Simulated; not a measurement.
# As4In8Hg, PBE: a self-consistent calculation at fixed positions

Program: an electronic-structure code (development build), plane waves with its own PAW datasets. The cell is a crystal's, with a point defect. It was generated, and needn't be a real material.

## Input

Lengths are in Å, energies in eV and positions fractional. Keys for the starting density, mixing and convergence are left out.

```yaml
crystal:
  lattice:
    - [-0.024445, 5.785832, -0.030728]
    - [-0.016086, -2.945234, 9.780078]
    - [5.032394, 2.871671, -0.029814]
  atoms:
    - { symbol: As, position: [0.140058, 0.253913, 0.991133] }
    - { symbol: As, position: [0.864267, 0.753593, 0.008186] }
    - { symbol: As, position: [0.147531, 0.251118, 0.50352] }
    - { symbol: As, position: [0.376414, 0.769844, 0.522658] }
    - { symbol: In, position: [0.439205, 0.850227, 0.998583] }
    - { symbol: In, position: [0.572732, 0.163968, 0.988254] }
    - { symbol: In, position: [0.817777, 0.663718, 0.519096] }
    - { symbol: In, position: [0.648899, 0.330027, 0.493717] }
    - { symbol: In, position: [0.808707, 0.982993, 0.333915] }
    - { symbol: In, position: [0.152777, 0.994073, 0.683846] }
    - { symbol: In, position: [0.434498, 0.491339, 0.144979] }
    - { symbol: In, position: [0.104869, 0.498454, 0.813309] }
    - { symbol: Hg, position: [0.025572, 0.874136, 0.403884] }
kpoints:
  mp_grid: { grid: [4, 2, 4], shift: [0.0, 0.0, 0.0] }
magnetization:
  spin_polarized: false
scf:
  occupations: { method: fermi_dirac }
  lower_state_search: "off"
hamiltonian:
  pseudopotentials: { kind: paw }
  xc: pbe
basis:
  ecutwfc: 420
```

## Result

- Free energy: -78008.0650 eV per cell, -6000.6204 eV per atom (its zero depends on the PAW datasets)
- Energy extrapolated to zero smearing: -78007.9772 eV per cell
- Valence electrons: 184
- k-points at the start of the run: 20
- Spin: not polarised

Electrons near each atom are the smooth valence density's integral over a sphere (radii in Å: As 1.40, In 1.40, Hg 1.40). The spheres may overlap, only waves up to 11 Å⁻¹ are summed, and the values aren't ionic charges.

| Atom | Electrons |
|---|---|
| As 1 | 13.96 |
| As 2 | 14.04 |
| As 3 | 13.98 |
| As 4 | 14.06 |
| In 5 | 11.63 |
| In 6 | 11.40 |
| In 7 | 11.93 |
| In 8 | 11.40 |
| In 9 | 12.13 |
| In 10 | 11.95 |
| In 11 | 11.39 |
| In 12 | 11.39 |
| Hg 13 | 19.98 |

Long-wave Fourier components of the smooth valence density, as its integral over the cell times exp(-iG·r), in electrons:

| h k l | d, Å | Re | Im |
|---|---|---|---|
| 0 1 0 | 9.764 | 16.2 | 13.5 |
| 0 0 1 | 5.044 | -12.6 | -3.69 |
| 1 -1 0 | 4.885 | 24.9 | -5.13 |
| 0 2 0 | 4.882 | -27.8 | 25.5 |
| 1 0 0 | 4.870 | 18.9 | -12.7 |
| 1 -1 1 | 4.858 | -5.53 | -3.45 |
| 1 0 1 | 4.830 | -0.94 | 4.36 |
| 0 1 -1 | 4.492 | -14.5 | -3.39 |
| 0 1 1 | 4.471 | -3.07 | -17.2 |
| 1 -2 0 | 3.996 | -11.0 | -4.80 |
| 1 -2 1 | 3.989 | -12.6 | 2.03 |
| 1 1 0 | 3.971 | -2.20 | 4.94 |
| 1 1 1 | 3.942 | -10.3 | -5.15 |
| 0 2 -1 | 3.518 | -8.25 | -12.4 |

This state isn't known to be the ground state.
